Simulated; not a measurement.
# Na2Au4, r2SCAN: a self-consistent calculation at fixed positions

Program: an electronic-structure code (development build), plane waves with its own PAW datasets. The cell is a slab in vacuum. It was generated, and needn't be a real material.

## Input

Lengths are in Å, energies in eV and positions fractional. Keys for the starting density, mixing and convergence are left out.

```yaml
crystal:
  lattice:
    - [5.524477, 0.0, 0.0]
    - [2.779224, 4.775518, 0.0]
    - [0.0, 0.0, 20.1462409]
  atoms:
    - { symbol: Na, position: [0.122735, 0.998561, 0.42191494] }
    - { symbol: Na, position: [0.375352, 0.397419, 0.49063501] }
    - { symbol: Au, position: [0.89021, 0.88982, 0.56576139] }
    - { symbol: Au, position: [0.894076, 0.419724, 0.55899313] }
    - { symbol: Au, position: [0.391133, 0.927465, 0.57808506] }
    - { symbol: Au, position: [0.725945, 0.717823, 0.45400348] }
kpoints:
  mp_grid: { grid: [4, 4, 1], shift: [0.0, 0.0, 0.0] }
magnetization:
  spin_polarized: false
scf:
  occupations: { method: fermi_dirac }
  lower_state_search: "off"
hamiltonian:
  pseudopotentials: { kind: paw }
  xc: r2scan
efield:
  axis: 3
  dipole_correction: true
basis:
  ecutwfc: 500
```

## Result

- Free energy: -55630.5423 eV per cell, -9271.7570 eV per atom (its zero depends on the PAW datasets)
- Energy extrapolated to zero smearing: -55630.5035 eV per cell
- Valence electrons: 94
- k-points at the start of the run: 10
- Spin: not polarised

Electrons near each atom are the smooth valence density's integral over a sphere (radii in Å: Na 1.40, Au 1.40). The spheres may overlap, only waves up to 11 Å⁻¹ are summed, and the values aren't ionic charges.

| Atom | Electrons |
|---|---|
| Na 1 | 8.18 |
| Na 2 | 8.25 |
| Au 3 | 17.87 |
| Au 4 | 17.93 |
| Au 5 | 17.81 |
| Au 6 | 17.89 |

Long-wave Fourier components of the smooth valence density, as its integral over the cell times exp(-iG·r), in electrons:

| h k l | d, Å | Re | Im |
|---|---|---|---|
| 0 0 1 | 20.146 | -86.0 | 13.2 |
| 0 0 2 | 10.073 | 64.3 | -22.6 |
| 0 0 3 | 6.715 | -34.9 | 25.9 |
| 0 0 4 | 5.037 | 5.14 | -22.7 |
| 1 1 0 | 4.790 | -17.8 | -16.3 |
| 0 1 0 | 4.776 | 10.7 | 20.1 |
| 1 0 0 | 4.775 | 9.83 | 14.5 |
| 1 1 1 | 4.660 | 18.7 | 11.5 |
| 1 1 -1 | 4.660 | 14.6 | 16.4 |
| 0 1 1 | 4.647 | -8.40 | -14.0 |
| 0 1 -1 | 4.647 | -7.87 | -22.2 |
| 1 0 1 | 4.646 | -9.91 | -11.9 |
| 1 0 -1 | 4.646 | -7.68 | -15.9 |
| 1 1 2 | 4.325 | -17.0 | -3.78 |

This state isn't known to be the ground state.
